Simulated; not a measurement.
# Tl4O8C4, r2SCAN: a self-consistent calculation at fixed positions

Program: an electronic-structure code (development build), plane waves with its own PAW datasets. The cell is strained, with displaced atoms. It was generated, and needn't be a real material.

## Input

Lengths are in Å, energies in eV and positions fractional. Keys for the starting density, mixing and convergence are left out.

```yaml
crystal:
  lattice:
    - [6.572321, -0.113964, 0.104139]
    - [-0.100633, 5.924814, -0.089073]
    - [-0.957139, -0.081899, 6.657734]
  atoms:
    - { symbol: Tl, position: [0.190162, 0.055765, 0.321887] }
    - { symbol: Tl, position: [0.814792, 0.55718, 0.181156] }
    - { symbol: Tl, position: [0.808458, 0.940767, 0.676502] }
    - { symbol: Tl, position: [0.189813, 0.439524, 0.824435] }
    - { symbol: O, position: [0.241888, 0.930336, 0.937977] }
    - { symbol: O, position: [0.757108, 0.42625, 0.561982] }
    - { symbol: O, position: [0.756841, 0.071451, 0.066678] }
    - { symbol: O, position: [0.238039, 0.56979, 0.440735] }
    - { symbol: O, position: [0.509039, 0.74686, 0.860761] }
    - { symbol: O, position: [0.487556, 0.239444, 0.637463] }
    - { symbol: O, position: [0.487127, 0.25493, 0.140902] }
    - { symbol: O, position: [0.515907, 0.756991, 0.36153] }
    - { symbol: C, position: [0.430441, 0.903174, 0.94741] }
    - { symbol: C, position: [0.566146, 0.407351, 0.553209] }
    - { symbol: C, position: [0.570812, 0.090754, 0.052875] }
    - { symbol: C, position: [0.436997, 0.58733, 0.448114] }
kpoints:
  mp_grid: { grid: [3, 3, 3], shift: [0.0, 0.5, 0.0] }
magnetization:
  spin_polarized: false
scf:
  occupations: { method: fermi_dirac }
  lower_state_search: "off"
hamiltonian:
  pseudopotentials: { kind: paw }
  xc: r2scan
basis:
  ecutwfc: 500
```

## Result

- Free energy: -51386.4876 eV per cell, -3211.6555 eV per atom (its zero depends on the PAW datasets)
- Energy extrapolated to zero smearing: -51386.4876 eV per cell
- Valence electrons: 116
- k-points at the start of the run: 14
- Spin: not polarised

Electrons near each atom are the smooth valence density's integral over a sphere (radii in Å: Tl 1.40, O 0.95, C 1.06). The spheres may overlap, only waves up to 11 Å⁻¹ are summed, and the values aren't ionic charges.

| Atom | Electrons |
|---|---|
| Tl 1 | 11.12 |
| Tl 2 | 11.12 |
| Tl 3 | 11.12 |
| Tl 4 | 11.12 |
| O 5 | 5.97 |
| O 6 | 5.96 |
| O 7 | 6.01 |
| O 8 | 5.87 |
| O 9 | 5.99 |
| O 10 | 5.92 |
| O 11 | 5.90 |
| O 12 | 5.89 |
| C 13 | 5.74 |
| C 14 | 5.57 |
| C 15 | 5.63 |
| C 16 | 5.29 |

Long-wave Fourier components of the smooth valence density, as its integral over the cell times exp(-iG·r), in electrons:

| h k l | d, Å | Re | Im |
|---|---|---|---|
| 0 0 1 | 6.670 | -0.34 | -0.33 |
| 1 0 0 | 6.517 | -17.3 | -0.03 |
| 0 1 0 | 5.920 | 0.37 | -0.16 |
| 1 0 -1 | 4.990 | -0.23 | -0.26 |
| 0 1 -1 | 4.493 | 11.0 | -0.03 |
| 1 -1 0 | 4.467 | 1.87 | -0.11 |
| 1 0 1 | 4.390 | 0.51 | -0.99 |
| 0 1 1 | 4.365 | 10.8 | 0.03 |
| 1 1 0 | 4.301 | -2.99 | 0.16 |
| 1 -1 -1 | 3.829 | 7.28 | 0.25 |
| 1 1 -1 | 3.802 | 6.88 | -0.23 |
| 1 -1 1 | 3.605 | -28.8 | 0.53 |
| 1 1 1 | 3.453 | -26.8 | -0.13 |
| 0 0 2 | 3.335 | -1.26 | -0.12 |

This state isn't known to be the ground state.
